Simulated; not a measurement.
# P2Zr2Y, r2SCAN: a self-consistent calculation at fixed positions

Program: an electronic-structure code (development build), plane waves with its own PAW datasets. The cell is a known structure type with other elements put in, at an estimated volume. It was generated, and needn't be a real material.

## Input

Lengths are in Å, energies in eV and positions fractional. Keys for the starting density, mixing and convergence are left out.

```yaml
crystal:
  lattice:
    - [0.0, 4.082639, 0.0]
    - [4.082639, 0.0, 0.0]
    - [2.04132, 2.04132, -4.936407]
  atoms:
    - { symbol: P, position: [0.375, 0.375, 0.25] }
    - { symbol: P, position: [0.625, 0.625, 0.75] }
    - { symbol: Zr, position: [0.75, 0.25, 0.5] }
    - { symbol: Zr, position: [0.25, 0.75, 0.5] }
    - { symbol: "Y", position: [0.0, 0.0, 0.0] }
kpoints:
  mp_grid: { grid: [5, 5, 4], shift: [0.5, 0.5, 0.5] }
magnetization:
  spin_polarized: false
scf:
  occupations: { method: fermi_dirac }
  lower_state_search: "off"
hamiltonian:
  pseudopotentials: { kind: paw }
  xc: r2scan
basis:
  ecutwfc: 500
```

## Result

- Free energy: -13770.1177 eV per cell, -2754.0235 eV per atom (its zero depends on the PAW datasets)
- Energy extrapolated to zero smearing: -13770.0705 eV per cell
- Valence electrons: 45
- k-points at the start of the run: 30
- Spin: not polarised

Electrons near each atom are the smooth valence density's integral over a sphere (radii in Å: P 1.39, Zr 1.40, Y 1.40). The spheres may overlap, only waves up to 11 Å⁻¹ are summed, and the values aren't ionic charges.

| Atom | Electrons |
|---|---|
| P 1 | 5.36 |
| P 2 | 5.36 |
| Zr 3 | 10.92 |
| Zr 4 | 10.92 |
| Y 5 | 8.97 |

Long-wave Fourier components of the smooth valence density, as its integral over the cell times exp(-iG·r), in electrons:

| h k l | d, Å | Re | Im |
|---|---|---|---|
| 0 0 1 | 4.936 | -10.3 | 0.00 |
| 0 1 0 | 3.773 | 2.81 | 0.00 |
| 0 1 1 | 3.773 | 2.81 | 0.00 |
| 1 0 0 | 3.773 | 2.81 | 0.00 |
| 1 0 1 | 3.773 | 2.81 | 0.00 |
| 1 1 1 | 2.887 | -3.10 | 0.00 |
| 1 -1 0 | 2.887 | -3.10 | 0.00 |
| 0 1 -1 | 2.562 | 6.09 | 0.00 |
| 1 0 -1 | 2.562 | 6.09 | 0.00 |
| 0 1 2 | 2.562 | 6.09 | 0.00 |
| 1 0 2 | 2.562 | 6.09 | 0.00 |
| 1 1 0 | 2.492 | 13.4 | 0.00 |
| 1 1 2 | 2.492 | 13.4 | 0.00 |
| 1 -1 1 | 2.492 | 13.4 | 0.00 |

This state isn't known to be the ground state.
